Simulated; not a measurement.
# CH4, PBE: a self-consistent calculation at fixed positions

Program: an electronic-structure code (development build), plane waves with its own PAW datasets. The system is an isolated atom, molecule or cluster in a periodic box.

## Input

Lengths are in Å, energies in eV and positions fractional. Keys for the starting density, mixing and convergence are left out.

```yaml
crystal:
  lattice:
    - [11.251632, 0.0, 0.0]
    - [0.0, 10.979355, 0.0]
    - [0.0, 0.0, 11.155124]
  atoms:
    - { symbol: C, position: [0.496145291, 0.49867762, 0.48691482] }
    - { symbol: H, position: [0.575747367, 0.4347737, 0.489538795] }
    - { symbol: H, position: [0.424252633, 0.451615783, 0.458522151] }
    - { symbol: H, position: [0.521778645, 0.5652263, 0.427923041] }
    - { symbol: H, position: [0.48077353, 0.538980049, 0.572076959] }
kpoints:
  mp_grid: { grid: [1, 1, 1], shift: [0.0, 0.0, 0.0] }
magnetization:
  spin_polarized: false
scf:
  occupations: { method: gaussian, width: 0.0871 }
  lower_state_search: "off"
hamiltonian:
  pseudopotentials: { kind: paw }
  xc: pbe
basis:
  ecutwfc: 420
```

## Result

- Free energy: -315.4151 eV per cell, -63.0830 eV per atom (its zero depends on the PAW datasets)
- Energy extrapolated to zero smearing: -315.4151 eV per cell
- Valence electrons: 8
- k-points at the start of the run: 1
- Spin: not polarised

Electrons near each atom are the smooth valence density's integral over a sphere (radii in Å: C 1.06, H 0.66). The spheres may overlap, only waves up to 11 Å⁻¹ are summed, and the values aren't ionic charges.

| Atom | Electrons |
|---|---|
| C 1 | 4.75 |
| H 2 | 0.82 |
| H 3 | 0.98 |
| H 4 | 0.96 |
| H 5 | 0.91 |

Long-wave Fourier components of the smooth valence density, as its integral over the cell times exp(-iG·r), in electrons:

| h k l | d, Å | Re | Im |
|---|---|---|---|
| 1 0 0 | 11.252 | -7.50 | -0.08 |
| 0 0 1 | 11.155 | -7.49 | -0.62 |
| 0 1 0 | 10.979 | -7.49 | -0.09 |
| 1 0 1 | 7.922 | 7.04 | 0.64 |
| 1 0 -1 | 7.922 | 7.02 | -0.51 |
| 1 1 0 | 7.858 | 7.06 | 0.12 |
| 1 -1 0 | 7.858 | 7.01 | 0.07 |
| 0 1 1 | 7.825 | 6.99 | 0.70 |
| 0 1 -1 | 7.825 | 7.05 | -0.44 |
| 1 1 1 | 6.424 | -6.60 | -0.62 |
| 1 1 -1 | 6.424 | -6.63 | 0.32 |
| 1 -1 1 | 6.424 | -6.59 | -0.58 |
| 1 -1 -1 | 6.424 | -6.54 | 0.56 |
| 2 0 0 | 5.626 | 6.21 | 0.14 |

This state isn't known to be the ground state.
